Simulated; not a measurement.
# Ga4Si, a composed functional: a self-consistent calculation at fixed positions

Program: an electronic-structure code (development build), plane waves with its own PAW datasets. The cell is a known structure type with other elements put in, at an estimated volume. It was generated, and needn't be a real material.

## Input

Lengths are in Å, energies in eV and positions fractional. Keys for the starting density, mixing and convergence are left out.

```yaml
crystal:
  lattice:
    - [0.0, 4.210929, 0.0]
    - [4.210929, 0.0, 0.0]
    - [2.105464, 2.105464, -4.991244]
  atoms:
    - { symbol: Ga, position: [0.75, 0.25, 0.5] }
    - { symbol: Ga, position: [0.25, 0.75, 0.5] }
    - { symbol: Ga, position: [0.377, 0.377, 0.246] }
    - { symbol: Ga, position: [0.623, 0.623, 0.754] }
    - { symbol: Si, position: [0.0, 0.0, 0.0] }
kpoints:
  mp_grid: { grid: [5, 5, 4], shift: [0.0, 0.0, 0.0] }
magnetization:
  spin_polarized: false
scf:
  occupations: { method: fermi_dirac }
  lower_state_search: "off"
hamiltonian:
  pseudopotentials: { kind: paw }
  xc: { exchange: { rpw86: 0.26, b88: 0.74 }, correlation: lda }
basis:
  ecutwfc: 420
```

## Result

- Free energy: -15982.2283 eV per cell, -3196.4457 eV per atom (its zero depends on the PAW datasets)
- Energy extrapolated to zero smearing: -15982.1933 eV per cell
- Valence electrons: 56
- k-points at the start of the run: 33
- Spin: not polarised

Electrons near each atom are the smooth valence density's integral over a sphere (radii in Å: Ga 1.40, Si 1.40). The spheres may overlap, only waves up to 11 Å⁻¹ are summed, and the values aren't ionic charges.

| Atom | Electrons |
|---|---|
| Ga 1 | 12.34 |
| Ga 2 | 12.34 |
| Ga 3 | 12.42 |
| Ga 4 | 12.42 |
| Si 5 | 2.81 |

Long-wave Fourier components of the smooth valence density, as its integral over the cell times exp(-iG·r), in electrons:

| h k l | d, Å | Re | Im |
|---|---|---|---|
| 0 0 1 | 4.991 | -19.3 | 0.00 |
| 0 1 0 | 3.880 | -12.9 | 0.00 |
| 0 1 1 | 3.880 | -12.9 | 0.00 |
| 1 0 0 | 3.880 | -12.9 | 0.00 |
| 1 0 1 | 3.880 | -12.9 | 0.00 |
| 1 -1 0 | 2.978 | 1.02 | 0.00 |
| 1 1 1 | 2.978 | 1.02 | 0.00 |
| 0 1 2 | 2.611 | 12.1 | 0.00 |
| 0 1 -1 | 2.611 | 12.1 | 0.00 |
| 1 0 2 | 2.611 | 12.1 | 0.00 |
| 1 0 -1 | 2.611 | 12.1 | 0.00 |
| 1 -1 1 | 2.557 | 17.5 | 0.00 |
| 1 -1 -1 | 2.557 | 17.5 | 0.00 |
| 1 1 0 | 2.557 | 17.5 | 0.00 |

This state isn't known to be the ground state.
